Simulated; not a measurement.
# P2Pu2, PBE: a self-consistent calculation at fixed positions

Program: an electronic-structure code (development build), plane waves with its own PAW datasets. The cell matches entry 1537739 of the Crystallography Open Database, at 1.024 times its volume per atom.

## Input

Lengths are in Å, energies in eV and positions fractional. Keys for the starting density, mixing and convergence are left out.

```yaml
crystal:
  lattice:
    - [0.0, 2.85417948, 2.85417948]
    - [5.70835897, 0.0, 5.70835897]
    - [2.85417948, 2.85417948, 0.0]
  atoms:
    - { symbol: P, position: [0.5, 0.25, 0.5], spin: 0.0 }
    - { symbol: P, position: [0.5, 0.75, 0.5], spin: 0.0 }
    - { symbol: Pu, position: [0.0, 0.0, 0.0], spin: 5.0 }
    - { symbol: Pu, position: [0.0, 0.5, 0.0], spin: 5.0 }
kpoints:
  mp_grid: { grid: [6, 3, 6], shift: [0.0, 0.0, 0.0] }
magnetization:
  spin_polarized: true
scf:
  occupations: { method: tetrahedron }
hamiltonian:
  pseudopotentials: { kind: paw }
  xc: pbe
basis:
  ecutwfc: 420
```

## Result

- Free energy: -31659.7822 eV per cell, -7914.9456 eV per atom (its zero depends on the PAW datasets)
- Valence electrons: 42
- k-points at the start of the run: 56 (the crystal's symmetry wasn't imposed)
- Spin: collinear
- Total spin moment of the cell: about 10.0 μB

Electrons near each atom are the smooth valence density's integral over a sphere (radii in Å: P 1.39, Pu 1.40). The spheres may overlap, only waves up to 11 Å⁻¹ are summed, and the values aren't ionic charges. The spin moments are the program's own, from other spheres that don't overlap.

| Atom | Electrons | Spin moment, μB |
|---|---|---|
| P 1 | 4.69 | -0.18 |
| P 2 | 4.69 | -0.18 |
| Pu 3 | 13.24 | 4.65 |
| Pu 4 | 13.24 | 4.65 |

Long-wave Fourier components of the smooth valence density, as the integral over the cell of the density times exp(-iG·r), in electrons:

| h k l | d, Å | Re | Im |
|---|---|---|---|
| 0 2 0 | 3.296 | 12.2 | 0.00 |
| 1 2 1 | 3.296 | 12.2 | 0.00 |
| 0 0 1 | 3.296 | 12.2 | 0.00 |
| 1 0 0 | 3.296 | 12.2 | 0.00 |
| 0 2 1 | 2.854 | 17.1 | 0.00 |
| 1 2 0 | 2.854 | 17.1 | 0.00 |
| 1 0 1 | 2.854 | 17.1 | 0.00 |
| 1 4 1 | 2.018 | 7.81 | 0.00 |
| 0 2 -1 | 2.018 | 7.81 | 0.00 |
| 1 -2 0 | 2.018 | 7.81 | 0.00 |
| 1 0 -1 | 2.018 | 7.81 | 0.00 |
| 1 2 2 | 2.018 | 7.81 | 0.00 |
| 2 2 1 | 2.018 | 7.81 | 0.00 |
| 0 4 1 | 1.721 | 4.57 | 0.00 |

This state isn't known to be the ground state. An open f shell has many self-consistent states, and a run often ends in a higher one.
